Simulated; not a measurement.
# Ba4Sb4Zn2, PBE: a self-consistent calculation at fixed positions

Program: an electronic-structure code (development build), plane waves with its own PAW datasets. The cell is strained, with displaced atoms. It was generated, and needn't be a real material.

## Input

Lengths are in Å, energies in eV and positions fractional. Keys for the starting density, mixing and convergence are left out.

```yaml
crystal:
  lattice:
    - [-0.104357, 0.092528, 6.82856]
    - [6.930643, -3.643653, 3.260513]
    - [6.9406, 3.458144, -3.472431]
  atoms:
    - { symbol: Ba, position: [0.356662, 0.047335, 0.693289] }
    - { symbol: Ba, position: [0.737487, 0.955793, 0.353275] }
    - { symbol: Ba, position: [0.198406, 0.655694, 0.132576] }
    - { symbol: Ba, position: [0.829433, 0.317734, 0.940068] }
    - { symbol: Sb, position: [0.321345, 0.836272, 0.407615] }
    - { symbol: Sb, position: [0.711649, 0.155852, 0.606324] }
    - { symbol: Sb, position: [0.220544, 0.389548, 0.83892] }
    - { symbol: Sb, position: [0.739422, 0.623488, 0.135808] }
    - { symbol: Zn, position: [0.292633, 0.46218, 0.502725] }
    - { symbol: Zn, position: [0.752973, 0.473358, 0.507043] }
kpoints:
  mp_grid: { grid: [4, 3, 3], shift: [0.0, 0.0, 0.0] }
magnetization:
  spin_polarized: false
scf:
  occupations: { method: fermi_dirac }
  lower_state_search: "off"
hamiltonian:
  pseudopotentials: { kind: paw }
  xc: pbe
basis:
  ecutwfc: 420
```

## Result

- Free energy: -56380.6303 eV per cell, -5638.0630 eV per atom (its zero depends on the PAW datasets)
- Energy extrapolated to zero smearing: -56380.6090 eV per cell
- Valence electrons: 124
- k-points at the start of the run: 19
- Spin: not polarised

Electrons near each atom are the smooth valence density's integral over a sphere (radii in Å: Ba 1.40, Sb 1.40, Zn 1.40). The spheres may overlap, only waves up to 11 Å⁻¹ are summed, and the values aren't ionic charges.

| Atom | Electrons |
|---|---|
| Ba 1 | 7.44 |
| Ba 2 | 7.38 |
| Ba 3 | 7.48 |
| Ba 4 | 7.40 |
| Sb 5 | 13.20 |
| Sb 6 | 13.32 |
| Sb 7 | 13.14 |
| Sb 8 | 13.17 |
| Zn 9 | 11.28 |
| Zn 10 | 11.18 |

Long-wave Fourier components of the smooth valence density, as its integral over the cell times exp(-iG·r), in electrons:

| h k l | d, Å | Re | Im |
|---|---|---|---|
| 0 1 1 | 6.931 | 24.2 | 4.15 |
| 0 1 0 | 6.452 | -19.7 | -3.93 |
| 0 0 1 | 6.316 | -22.5 | 1.09 |
| 1 0 -1 | 6.197 | 7.59 | 0.66 |
| 1 1 0 | 6.051 | -0.48 | -0.06 |
| 1 0 0 | 5.016 | -8.77 | 2.22 |
| 1 1 -1 | 4.886 | -4.01 | 0.80 |
| 1 -1 -1 | 4.143 | 21.3 | 1.97 |
| 1 0 -2 | 4.001 | -26.3 | 5.01 |
| 1 1 1 | 3.988 | -24.8 | -7.81 |
| 1 2 0 | 3.986 | 24.3 | 1.33 |
| 0 2 1 | 3.934 | -23.2 | -6.45 |
| 1 -1 -2 | 3.881 | 9.09 | -1.65 |
| 0 1 2 | 3.842 | -14.9 | 0.15 |

This state isn't known to be the ground state.
